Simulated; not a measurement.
# B4Br4, PBEsol: a self-consistent calculation at fixed positions

Program: an electronic-structure code (development build), plane waves with its own PAW datasets. The cell is a known structure type with other elements put in, at an estimated volume. It was generated, and needn't be a real material.

## Input

Lengths are in Å, energies in eV and positions fractional. Keys for the starting density, mixing and convergence are left out.

```yaml
crystal:
  lattice:
    - [-3.146912, 3.146912, 4.195278]
    - [3.146912, -3.146912, 4.195278]
    - [3.146912, 3.146912, -4.195278]
  atoms:
    - { symbol: B, position: [0.0, 0.0, 0.0] }
    - { symbol: B, position: [0.0, 0.5, 0.0] }
    - { symbol: B, position: [0.5, 0.0, 0.5] }
    - { symbol: B, position: [0.0, 0.0, 0.5] }
    - { symbol: Br, position: [0.43, 0.18, 0.25] }
    - { symbol: Br, position: [0.18, 0.43, 0.75] }
    - { symbol: Br, position: [0.57, 0.82, 0.75] }
    - { symbol: Br, position: [0.82, 0.57, 0.25] }
kpoints:
  mp_grid: { grid: [4, 4, 4], shift: [0.0, 0.0, 0.0] }
magnetization:
  spin_polarized: false
scf:
  occupations: { method: fermi_dirac }
  lower_state_search: "off"
hamiltonian:
  pseudopotentials: { kind: paw }
  xc: pbesol
basis:
  ecutwfc: 420
```

## Result

- Free energy: -11541.5598 eV per cell, -1442.6950 eV per atom (its zero depends on the PAW datasets)
- Energy extrapolated to zero smearing: -11541.4570 eV per cell
- Valence electrons: 40
- k-points at the start of the run: 13
- Spin: not polarised

Electrons near each atom are the smooth valence density's integral over a sphere (radii in Å: B 1.15, Br 1.40). The spheres may overlap, only waves up to 11 Å⁻¹ are summed, and the values aren't ionic charges.

| Atom | Electrons |
|---|---|
| B 1 | 2.19 |
| B 2 | 2.19 |
| B 3 | 2.19 |
| B 4 | 2.19 |
| Br 5 | 6.08 |
| Br 6 | 6.08 |
| Br 7 | 6.08 |
| Br 8 | 6.08 |

Long-wave Fourier components of the smooth valence density, as its integral over the cell times exp(-iG·r), in electrons:

| h k l | d, Å | Re | Im |
|---|---|---|---|
| 0 1 0 | 5.035 | -0.47 | 0.00 |
| 0 1 -1 | 5.035 | 0.47 | 0.00 |
| 1 0 0 | 5.035 | -0.47 | 0.00 |
| 1 0 -1 | 5.035 | -0.47 | 0.00 |
| 1 -1 1 | 3.147 | -12.2 | 0.00 |
| 1 -1 -1 | 3.147 | 12.2 | 0.00 |
| 0 2 -1 | 3.053 | 8.79 | 0.00 |
| 1 1 0 | 3.053 | -8.79 | 0.00 |
| 1 1 -2 | 3.053 | 8.79 | 0.00 |
| 2 0 -1 | 3.053 | -8.79 | 0.00 |
| 2 -1 -1 | 2.668 | -3.80 | 0.00 |
| 0 1 1 | 2.668 | -3.80 | 0.00 |
| 0 1 -2 | 2.668 | 3.80 | 0.00 |
| 1 0 1 | 2.668 | 3.80 | 0.00 |

This state isn't known to be the ground state.
